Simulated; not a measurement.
# Ba2Au2Sb2, PBE: a self-consistent calculation at fixed positions

Program: an electronic-structure code (development build), plane waves with its own PAW datasets. The cell matches entry 2200818 of the Crystallography Open Database, at 1.015 times its volume per atom.

## Input

Lengths are in Å, energies in eV and positions fractional. Keys for the starting density, mixing and convergence are left out.

```yaml
crystal:
  lattice:
    - [2.384519, 4.130106, 0.0]
    - [-2.384519, 4.130106, 0.0]
    - [0.0, 0.0, 9.352485]
  atoms:
    - { symbol: Ba, position: [0.0, 0.0, 0.0] }
    - { symbol: Ba, position: [0.0, 0.0, 0.5] }
    - { symbol: Au, position: [0.3333, 0.3334, 0.25] }
    - { symbol: Au, position: [0.6666, 0.6667, 0.75] }
    - { symbol: Sb, position: [0.3333, 0.3334, 0.75] }
    - { symbol: Sb, position: [0.6666, 0.6667, 0.25] }
kpoints:
  mp_grid: { grid: [4, 4, 2], shift: [0.0, 0.0, 0.5] }
magnetization:
  spin_polarized: false
scf:
  occupations: { method: fermi_dirac }
  lower_state_search: "off"
hamiltonian:
  pseudopotentials: { kind: paw }
  xc: pbe
basis:
  ecutwfc: 420
```

## Result

- Free energy: -51172.2205 eV per cell, -8528.7034 eV per atom (its zero depends on the PAW datasets)
- Energy extrapolated to zero smearing: -51172.2035 eV per cell
- Valence electrons: 88
- k-points at the start of the run: 7
- Spin: not polarised

Electrons near each atom are the smooth valence density's integral over a sphere (radii in Å: Ba 1.40, Au 1.40, Sb 1.40). The spheres may overlap, only waves up to 11 Å⁻¹ are summed, and the values aren't ionic charges.

| Atom | Electrons |
|---|---|
| Ba 1 | 7.37 |
| Ba 2 | 7.37 |
| Au 3 | 17.88 |
| Au 4 | 17.88 |
| Sb 5 | 13.22 |
| Sb 6 | 13.22 |

Long-wave Fourier components of the smooth valence density, as its integral over the cell times exp(-iG·r), in electrons:

| h k l | d, Å | Re | Im |
|---|---|---|---|
| 0 0 2 | 4.676 | -42.3 | 0.00 |
| 0 1 0 | 4.130 | -15.0 | 0.01 |
| 1 0 0 | 4.130 | -15.0 | -0.01 |
| 1 1 0 | 4.130 | -15.0 | 0.00 |
| 0 1 1 | 3.778 | -5.77 | 0.00 |
| 0 1 -1 | 3.778 | 5.77 | 0.00 |
| 1 0 1 | 3.778 | -5.77 | 0.00 |
| 1 0 -1 | 3.778 | 5.77 | 0.00 |
| 1 1 1 | 3.778 | 5.77 | 0.00 |
| 1 1 -1 | 3.778 | -5.77 | 0.00 |
| 0 1 2 | 3.096 | 28.3 | -0.01 |
| 0 1 -2 | 3.096 | 28.3 | -0.01 |
| 1 0 2 | 3.096 | 28.3 | 0.01 |
| 1 0 -2 | 3.096 | 28.3 | 0.01 |

This state isn't known to be the ground state.
